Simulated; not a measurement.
# RbZn4As3, PBE: a self-consistent calculation at fixed positions

Program: an electronic-structure code (development build), plane waves with its own PAW datasets. The cell is strained, with displaced atoms. It was generated, and needn't be a real material.

## Input

Lengths are in Å, energies in eV and positions fractional. Keys for the starting density, mixing and convergence are left out.

```yaml
crystal:
  lattice:
    - [4.403294, -0.003552, 0.060317]
    - [-0.003552, 4.145157, 0.024191]
    - [0.14973, 0.060051, 10.784781]
  atoms:
    - { symbol: Rb, position: [0.997052, 0.005322, 0.502531] }
    - { symbol: Zn, position: [0.997304, 0.499189, 0.15893] }
    - { symbol: Zn, position: [0.494192, 0.009416, 0.15692] }
    - { symbol: Zn, position: [0.999418, 0.498819, 0.8369] }
    - { symbol: Zn, position: [0.503359, 0.991874, 0.84549] }
    - { symbol: As, position: [0.506058, 0.512634, 0.290396] }
    - { symbol: As, position: [0.496405, 0.499974, 0.715236] }
    - { symbol: As, position: [0.989491, 0.003605, 0.999475] }
kpoints:
  mp_grid: { grid: [4, 4, 2], shift: [0.0, 0.0, 0.0] }
magnetization:
  spin_polarized: false
scf:
  occupations: { method: gaussian, width: 0.1562 }
  lower_state_search: "off"
hamiltonian:
  pseudopotentials: { kind: paw }
  xc: pbe
basis:
  ecutwfc: 420
```

## Result

- Free energy: -31113.8602 eV per cell, -3889.2325 eV per atom (its zero depends on the PAW datasets)
- Energy extrapolated to zero smearing: -31113.8534 eV per cell
- Valence electrons: 102
- k-points at the start of the run: 20
- Spin: not polarised

Electrons near each atom are the smooth valence density's integral over a sphere (radii in Å: Rb 1.40, Zn 1.40, As 1.40). The spheres may overlap, only waves up to 11 Å⁻¹ are summed, and the values aren't ionic charges.

| Atom | Electrons |
|---|---|
| Rb 1 | 7.47 |
| Zn 2 | 11.13 |
| Zn 3 | 11.16 |
| Zn 4 | 11.16 |
| Zn 5 | 11.19 |
| As 6 | 14.08 |
| As 7 | 14.13 |
| As 8 | 14.07 |

Long-wave Fourier components of the smooth valence density, as its integral over the cell times exp(-iG·r), in electrons:

| h k l | d, Å | Re | Im |
|---|---|---|---|
| 0 0 1 | 10.781 | 24.6 | 0.36 |
| 0 0 2 | 5.391 | -20.7 | 0.58 |
| 1 0 0 | 4.402 | -6.49 | 1.16 |
| 0 1 0 | 4.145 | -6.42 | 0.29 |
| 1 0 1 | 4.115 | 11.7 | 0.89 |
| 1 0 -1 | 4.037 | 10.9 | 0.43 |
| 0 1 1 | 3.884 | 12.3 | -0.63 |
| 0 1 -1 | 3.854 | 12.1 | -0.20 |
| 0 0 3 | 3.594 | -15.4 | -0.72 |
| 1 0 2 | 3.457 | 33.7 | -0.42 |
| 1 0 -2 | 3.364 | 34.3 | 1.70 |
| 0 1 2 | 3.304 | 34.2 | -1.47 |
| 0 1 -2 | 3.268 | 36.5 | -0.62 |
| 1 -1 0 | 3.021 | 0.88 | 1.50 |

This state isn't known to be the ground state.
